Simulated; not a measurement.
# Ag4Ta2Se8K2, PBE: a self-consistent calculation at fixed positions

Program: an electronic-structure code (development build), plane waves with its own PAW datasets. The cell is a slab in vacuum. It was generated, and needn't be a real material.

## Input

Lengths are in Å, energies in eV and positions fractional. Keys for the starting density, mixing and convergence are left out.

```yaml
crystal:
  lattice:
    - [7.728844, 0.0, 0.0]
    - [0.206912, -9.910492, 0.0]
    - [0.0, 0.0, 22.62304212]
  atoms:
    - { symbol: Ag, position: [0.764173, 0.301418, 0.53963427] }
    - { symbol: Ag, position: [0.256405, 0.920899, 0.59219469] }
    - { symbol: Ta, position: [0.736865, 0.234814, 0.41298207] }
    - { symbol: Ta, position: [0.24292, 0.84705, 0.47200852] }
    - { symbol: Se, position: [0.734393, 0.469425, 0.44306943] }
    - { symbol: Se, position: [0.237061, 0.668225, 0.54896411] }
    - { symbol: K, position: [0.771953, 0.722755, 0.53667996] }
    - { symbol: K, position: [0.260724, 0.4123, 0.45400791] }
    - { symbol: Se, position: [0.738737, 0.05884, 0.49341265] }
    - { symbol: Se, position: [0.262115, 0.064599, 0.49584102] }
    - { symbol: Ag, position: [0.997538, 0.041066, 0.42729783] }
    - { symbol: Ag, position: [0.49894, 0.035286, 0.43091317] }
    - { symbol: Se, position: [0.995822, 0.337184, 0.59432271] }
    - { symbol: Se, position: [0.995127, 0.797158, 0.40659932] }
    - { symbol: Se, position: [0.482342, 0.349604, 0.59977228] }
    - { symbol: Se, position: [0.52435, 0.805067, 0.40022773] }
kpoints:
  mp_grid: { grid: [3, 2, 1], shift: [0.5, 0.0, 0.0] }
magnetization:
  spin_polarized: false
scf:
  occupations: { method: fermi_dirac }
hamiltonian:
  pseudopotentials: { kind: paw }
  xc: pbe
basis:
  ecutwfc: 420
```

## Result

- Free energy: -97052.7599 eV per cell, -6065.7975 eV per atom (its zero depends on the PAW datasets)
- Energy extrapolated to zero smearing: -97052.5977 eV per cell
- Valence electrons: 248
- k-points at the start of the run: 4
- Spin: not polarised

Electrons near each atom are the smooth valence density's integral over a sphere (radii in Å: Ag 1.40, Ta 1.40, Se 1.40, K 1.40). The spheres may overlap, only waves up to 11 Å⁻¹ are summed, and the values aren't ionic charges.

| Atom | Electrons |
|---|---|
| Ag 1 | 18.29 |
| Ag 2 | 17.93 |
| Ta 3 | 11.04 |
| Ta 4 | 11.41 |
| Se 5 | 15.02 |
| Se 6 | 14.98 |
| K 7 | 7.79 |
| K 8 | 7.79 |
| Se 9 | 15.23 |
| Se 10 | 15.49 |
| Ag 11 | 18.27 |
| Ag 12 | 18.47 |
| Se 13 | 14.96 |
| Se 14 | 15.06 |
| Se 15 | 14.70 |
| Se 16 | 14.98 |

Long-wave Fourier components of the smooth valence density, as its integral over the cell times exp(-iG·r), in electrons:

| h k l | d, Å | Re | Im |
|---|---|---|---|
| 0 0 1 | 22.623 | -222 | -12.4 |
| 0 0 2 | 11.312 | 155 | 22.1 |
| 0 1 0 | 9.911 | 43.3 | -13.1 |
| 0 1 1 | 9.078 | -25.5 | -8.83 |
| 0 1 -1 | 9.078 | -54.2 | 33.9 |
| 1 0 0 | 7.727 | -1.22 | 1.40 |
| 0 0 3 | 7.541 | -69.3 | -27.3 |
| 0 1 2 | 7.454 | 9.22 | 25.4 |
| 0 1 -2 | 7.454 | 52.0 | -47.3 |
| 1 0 1 | 7.312 | 18.0 | -0.44 |
| 1 0 -1 | 7.312 | -16.9 | -3.24 |
| 1 0 2 | 6.380 | -27.2 | 0.21 |
| 1 0 -2 | 6.380 | 29.0 | 5.64 |
| 1 1 0 | 6.156 | 42.2 | -23.5 |

This state isn't known to be the ground state.
